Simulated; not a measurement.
# F4Ni2, PBE: a self-consistent calculation at fixed positions

Program: an electronic-structure code (development build), plane waves with its own PAW datasets. The cell is strained, with displaced atoms. It was generated, and needn't be a real material.

## Input

Lengths are in Å, energies in eV and positions fractional. Keys for the starting density, mixing and convergence are left out.

```yaml
crystal:
  lattice:
    - [4.659436, -0.00972, -0.074364]
    - [-0.00972, 4.614007, 0.087488]
    - [-0.049317, 0.05802, 3.007834]
  atoms:
    - { symbol: F, position: [0.299293, 0.298951, 0.95968] }
    - { symbol: F, position: [0.206623, 0.814099, 0.559515] }
    - { symbol: F, position: [0.682071, 0.674645, 0.958143] }
    - { symbol: F, position: [0.787536, 0.179284, 0.482476] }
    - { symbol: Ni, position: [0.980601, 0.982569, 0.979629] }
    - { symbol: Ni, position: [0.495955, 0.460229, 0.52021] }
kpoints:
  mp_grid: { grid: [4, 4, 6], shift: [0.0, 0.5, 0.5] }
magnetization:
  spin_polarized: false
scf:
  occupations: { method: fermi_dirac }
  lower_state_search: "off"
hamiltonian:
  pseudopotentials: { kind: paw }
  xc: pbe
basis:
  ecutwfc: 420
```

## Result

- Free energy: -14909.9231 eV per cell, -2484.9872 eV per atom (its zero depends on the PAW datasets)
- Energy extrapolated to zero smearing: -14909.8277 eV per cell
- Valence electrons: 64
- k-points at the start of the run: 48
- Spin: not polarised

Electrons near each atom are the smooth valence density's integral over a sphere (radii in Å: F 0.96, Ni 1.38). The spheres may overlap, only waves up to 11 Å⁻¹ are summed, and the values aren't ionic charges.

| Atom | Electrons |
|---|---|
| F 1 | 6.76 |
| F 2 | 6.71 |
| F 3 | 6.72 |
| F 4 | 6.74 |
| Ni 5 | 17.88 |
| Ni 6 | 18.25 |

Long-wave Fourier components of the smooth valence density, as its integral over the cell times exp(-iG·r), in electrons:

| h k l | d, Å | Re | Im |
|---|---|---|---|
| 1 0 0 | 4.658 | -1.47 | 1.27 |
| 0 1 0 | 4.611 | 0.80 | -2.40 |
| 1 -1 0 | 3.282 | 30.1 | -3.21 |
| 1 1 0 | 3.272 | 30.0 | 6.27 |
| 0 0 1 | 3.005 | 0.05 | 7.64 |
| 1 0 -1 | 2.563 | 16.7 | 1.81 |
| 0 1 1 | 2.563 | 14.8 | 3.86 |
| 1 0 1 | 2.489 | 20.6 | 0.71 |
| 0 1 -1 | 2.475 | 18.3 | 4.64 |
| 2 0 0 | 2.329 | 8.43 | 2.36 |
| 0 2 0 | 2.306 | 9.28 | 6.83 |
| 1 -1 -1 | 2.274 | 14.0 | -2.01 |
| 1 1 1 | 2.218 | -14.5 | 0.59 |
| 1 1 -1 | 2.208 | -14.1 | -4.02 |

This state isn't known to be the ground state.
